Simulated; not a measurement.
# S2PrRh2, a composed functional: a self-consistent calculation at fixed positions

Program: an electronic-structure code (development build), plane waves with its own PAW datasets. The cell is a known structure type with other elements put in, at an estimated volume. It was generated, and needn't be a real material.

## Input

Lengths are in Å, energies in eV and positions fractional. Keys for the starting density, mixing and convergence are left out.

```yaml
crystal:
  lattice:
    - [0.0, 3.818039, 0.0]
    - [3.818039, 0.0, 0.0]
    - [1.90902, 1.90902, -6.460252]
  atoms:
    - { symbol: S, position: [0.36, 0.36, 0.28] }
    - { symbol: S, position: [0.64, 0.64, 0.72] }
    - { symbol: Pr, position: [0.0, 0.0, 0.0] }
    - { symbol: Rh, position: [0.75, 0.25, 0.5] }
    - { symbol: Rh, position: [0.25, 0.75, 0.5] }
kpoints:
  mp_grid: { grid: [5, 5, 3], shift: [0.0, 0.0, 0.0] }
magnetization:
  spin_polarized: false
scf:
  occupations: { method: tetrahedron }
  lower_state_search: "off"
hamiltonian:
  pseudopotentials: { kind: paw }
  xc: { exchange: { b88: 0.46, rpw86: 0.54 }, correlation: pbe }
basis:
  ecutwfc: 420
```

## Result

- Free energy: -21671.9627 eV per cell, -4334.3925 eV per atom (its zero depends on the PAW datasets)
- Valence electrons: 59
- k-points at the start of the run: 24
- Spin: not polarised

Electrons near each atom are the smooth valence density's integral over a sphere (radii in Å: S 1.32, Pr 1.40, Rh 1.40). The spheres may overlap, only waves up to 11 Å⁻¹ are summed, and the values aren't ionic charges.

| Atom | Electrons |
|---|---|
| S 1 | 5.62 |
| S 2 | 5.62 |
| Pr 3 | 10.36 |
| Rh 4 | 16.56 |
| Rh 5 | 16.56 |

Long-wave Fourier components of the smooth valence density, as its integral over the cell times exp(-iG·r), in electrons:

| h k l | d, Å | Re | Im |
|---|---|---|---|
| 0 0 1 | 6.460 | -21.9 | 0.00 |
| 0 1 0 | 3.662 | 2.68 | 0.00 |
| 0 1 1 | 3.662 | 2.68 | 0.00 |
| 1 0 0 | 3.662 | 2.68 | 0.00 |
| 1 0 1 | 3.662 | 2.68 | 0.00 |
| 0 0 2 | 3.230 | 23.5 | 0.00 |
| 0 1 2 | 2.857 | 9.31 | 0.00 |
| 0 1 -1 | 2.857 | 9.31 | 0.00 |
| 1 0 2 | 2.857 | 9.31 | 0.00 |
| 1 0 -1 | 2.857 | 9.31 | 0.00 |
| 1 1 1 | 2.700 | -10.5 | 0.00 |
| 1 -1 0 | 2.700 | -10.5 | 0.00 |
| 1 1 0 | 2.491 | 21.4 | 0.00 |
| 1 -1 1 | 2.491 | 21.4 | 0.00 |

This state isn't known to be the ground state.
